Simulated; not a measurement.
# AsLu, a composed functional: a self-consistent calculation at fixed positions

Program: an electronic-structure code (development build), plane waves with its own PAW datasets. The cell is a known structure type with other elements put in, at an estimated volume. It was generated, and needn't be a real material.

## Input

Lengths are in Å, energies in eV and positions fractional. Keys for the starting density, mixing and convergence are left out.

```yaml
crystal:
  lattice:
    - [0.0, 2.690819, 2.690819]
    - [2.690819, 0.0, 2.690819]
    - [2.690819, 2.690819, 0.0]
  atoms:
    - { symbol: As, position: [0.5, 0.5, 0.5] }
    - { symbol: Lu, position: [0.0, 0.0, 0.0] }
kpoints:
  mp_grid: { grid: [4, 4, 4], shift: [0, 0, 0] }
magnetization:
  spin_polarized: false
scf:
  occupations: { method: fermi_dirac }
hamiltonian:
  pseudopotentials: { kind: paw }
  xc:
    exchange: pbe
    correlation: pbe
    exx: [{ coeff: 0.277, omega: 1.129 }, { coeff: 0.122 }]
basis:
  ecutwfc: 420
```

## Result

The hybrid ran on the mesh above. Its free energy and density were then corrected to a 6×6×6 mesh, by adding the change that a PBE run showed between the two meshes.

- Free energy: -19590.7768 eV per cell, -9795.3884 eV per atom (its zero depends on the PAW datasets)
- Valence electrons: 40
- k-points at the start of the run: 8
- Spin: not polarised

Electrons near each atom are the smooth valence density's integral over a sphere (radii in Å: As 1.40, Lu 1.40). The spheres may overlap, only waves up to 11 Å⁻¹ are summed, and the values aren't ionic charges.

| Atom | Electrons |
|---|---|
| As 1 | 14.59 |
| Lu 2 | 23.15 |

Long-wave Fourier components of the smooth valence density, as its integral over the cell times exp(-iG·r), in electrons:

| h k l | d, Å | Re | Im |
|---|---|---|---|
| 0 0 1 | 3.107 | 7.16 | 0.00 |
| 0 1 0 | 3.107 | 7.16 | 0.00 |
| 1 0 0 | 3.107 | 7.16 | 0.00 |
| 1 1 1 | 3.107 | 7.16 | 0.00 |
| 0 1 1 | 2.691 | 25.4 | 0.00 |
| 1 0 1 | 2.691 | 25.4 | 0.00 |
| 1 1 0 | 2.691 | 25.4 | 0.00 |
| 1 2 1 | 1.903 | 18.6 | 0.00 |
| 2 1 1 | 1.903 | 18.6 | 0.00 |
| 0 1 -1 | 1.903 | 18.6 | 0.00 |
| 1 0 -1 | 1.903 | 18.6 | 0.00 |
| 1 1 2 | 1.903 | 18.6 | 0.00 |
| 1 -1 0 | 1.903 | 18.6 | 0.00 |
| 0 1 2 | 1.623 | 4.15 | 0.00 |

This state isn't known to be the ground state.
